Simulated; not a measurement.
# CrN, a composed functional: a self-consistent calculation at fixed positions

Program: an electronic-structure code (development build), plane waves with its own PAW datasets. The cell matches entry 1008956 of the Crystallography Open Database, at 1.043 times its volume per atom.

## Input

Lengths are in Å, energies in eV and positions fractional. Keys for the starting density, mixing and convergence are left out.

```yaml
crystal:
  lattice:
    - [0.0, 2.103474, 2.103474]
    - [2.103474, 0.0, 2.103474]
    - [2.103474, 2.103474, 0.0]
  atoms:
    - { symbol: Cr, position: [0.0, 0.0, 0.0], spin: 3.0 }
    - { symbol: "N", position: [0.5, 0.5, 0.5], spin: 0.0 }
kpoints:
  mp_grid: { grid: [7, 7, 7], shift: [0, 0, 0] }
magnetization:
  spin_polarized: true
scf:
  occupations: { method: fermi_dirac, width: 0.0207 }
hamiltonian:
  pseudopotentials: { kind: paw }
  xc:
    exchange: pbe
    correlation: pbe
    exx: [{ coeff: 0.159, omega: 0.87 }, { coeff: 0.132 }]
basis:
  ecutwfc: 420
```

## Result

- Free energy: -3762.1196 eV per cell, -1881.0598 eV per atom (its zero depends on the PAW datasets)
- Energy extrapolated to zero smearing: -3762.1195 eV per cell
- Valence electrons: 19
- k-points at the start of the run: 20
- Spin: collinear
- Total spin moment of the cell: about 3.0 μB

Electrons near each atom are the smooth valence density's integral over a sphere (radii in Å: Cr 1.40, N 1.02). The spheres may overlap, only waves up to 11 Å⁻¹ are summed, and the values aren't ionic charges. The spin moments are the program's own, from other spheres that don't overlap.

| Atom | Electrons | Spin moment, μB |
|---|---|---|
| Cr 1 | 13.81 | 2.51 |
| N 2 | 5.01 | 0.03 |

Long-wave Fourier components of the smooth valence density, as its integral over the cell times exp(-iG·r), in electrons:

| h k l | d, Å | Re | Im |
|---|---|---|---|
| 0 0 1 | 2.429 | 5.19 | 0.00 |
| 0 1 0 | 2.429 | 5.19 | 0.00 |
| 1 0 0 | 2.429 | 5.19 | 0.00 |
| 1 1 1 | 2.429 | 5.19 | 0.00 |
| 0 1 1 | 2.103 | 9.25 | 0.00 |
| 1 0 1 | 2.103 | 9.24 | 0.00 |
| 1 1 0 | 2.103 | 9.25 | 0.00 |
| 0 1 -1 | 1.487 | 5.43 | 0.00 |
| 1 0 -1 | 1.487 | 5.43 | 0.00 |
| 1 1 2 | 1.487 | 5.43 | 0.00 |
| 1 2 1 | 1.487 | 5.43 | 0.00 |
| 1 -1 0 | 1.487 | 5.43 | 0.00 |
| 2 1 1 | 1.487 | 5.43 | 0.00 |
| 0 1 2 | 1.268 | 2.68 | 0.00 |

This state isn't known to be the ground state.
